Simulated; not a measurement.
# Cu2P2Na4, a composed functional: a self-consistent calculation at fixed positions

Program: an electronic-structure code (development build), plane waves with its own PAW datasets. The cell matches entry 7221368 of the Crystallography Open Database, at 0.974 times its volume per atom.

## Input

Lengths are in Å, energies in eV and positions fractional. Keys for the starting density, mixing and convergence are left out.

```yaml
crystal:
  lattice:
    - [4.296936, 3.459356, 0.0]
    - [4.296936, -3.459356, 0.0]
    - [0.0, 0.0, -5.253463]
  atoms:
    - { symbol: Cu, position: [0.5, 0.5, 0.0] }
    - { symbol: Cu, position: [0.5, 0.5, 0.5] }
    - { symbol: P, position: [0.2405, 0.7595, 0.75] }
    - { symbol: P, position: [0.7595, 0.2405, 0.25] }
    - { symbol: Na, position: [0.6861, 0.9685, 0.75] }
    - { symbol: Na, position: [0.3139, 0.0315, 0.25] }
    - { symbol: Na, position: [0.9685, 0.6861, 0.25] }
    - { symbol: Na, position: [0.0315, 0.3139, 0.75] }
kpoints:
  mp_grid: { grid: [2, 2, 2], shift: [0, 0, 0] }
magnetization:
  spin_polarized: false
scf:
  occupations: { method: fermi_dirac }
hamiltonian:
  pseudopotentials: { kind: paw }
  xc: { exchange: pbe, correlation: pbe, exx: { coeff: 0.368 } }
basis:
  ecutwfc: 420
```

## Result

The hybrid ran on the mesh above. Its free energy and density were then corrected to a 4×4×4 mesh, by adding the change that a PBE run showed between the two meshes.

- Free energy: -20712.1889 eV per cell, -2589.0236 eV per atom (its zero depends on the PAW datasets)
- Valence electrons: 84
- k-points at the start of the run: 6
- Spin: not polarised

Electrons near each atom are the smooth valence density's integral over a sphere (radii in Å: Cu 1.40, P 1.39, Na 1.40). The spheres may overlap, only waves up to 11 Å⁻¹ are summed, and the values aren't ionic charges.

| Atom | Electrons |
|---|---|
| Cu 1 | 18.78 |
| Cu 2 | 18.78 |
| P 3 | 4.65 |
| P 4 | 4.65 |
| Na 5 | 8.32 |
| Na 6 | 8.32 |
| Na 7 | 8.32 |
| Na 8 | 8.32 |

Long-wave Fourier components of the smooth valence density, as its integral over the cell times exp(-iG·r), in electrons:

| h k l | d, Å | Re | Im |
|---|---|---|---|
| 0 1 0 | 5.389 | -24.9 | 0.00 |
| 1 0 0 | 5.389 | -24.9 | 0.00 |
| 1 1 0 | 4.297 | 22.7 | 0.00 |
| 0 1 1 | 3.762 | 4.91 | 0.00 |
| 0 1 -1 | 3.762 | -4.91 | 0.00 |
| 1 0 1 | 3.762 | -4.91 | 0.00 |
| 1 0 -1 | 3.762 | 4.91 | 0.00 |
| 1 -1 0 | 3.459 | 20.4 | 0.00 |
| 1 -1 1 | 2.889 | -25.3 | 0.00 |
| 1 -1 -1 | 2.889 | 25.3 | 0.00 |
| 0 2 0 | 2.695 | 28.1 | 0.00 |
| 2 0 0 | 2.695 | 28.1 | 0.00 |
| 1 2 0 | 2.647 | -43.2 | 0.00 |
| 2 1 0 | 2.647 | -43.2 | 0.00 |

This state isn't known to be the ground state.
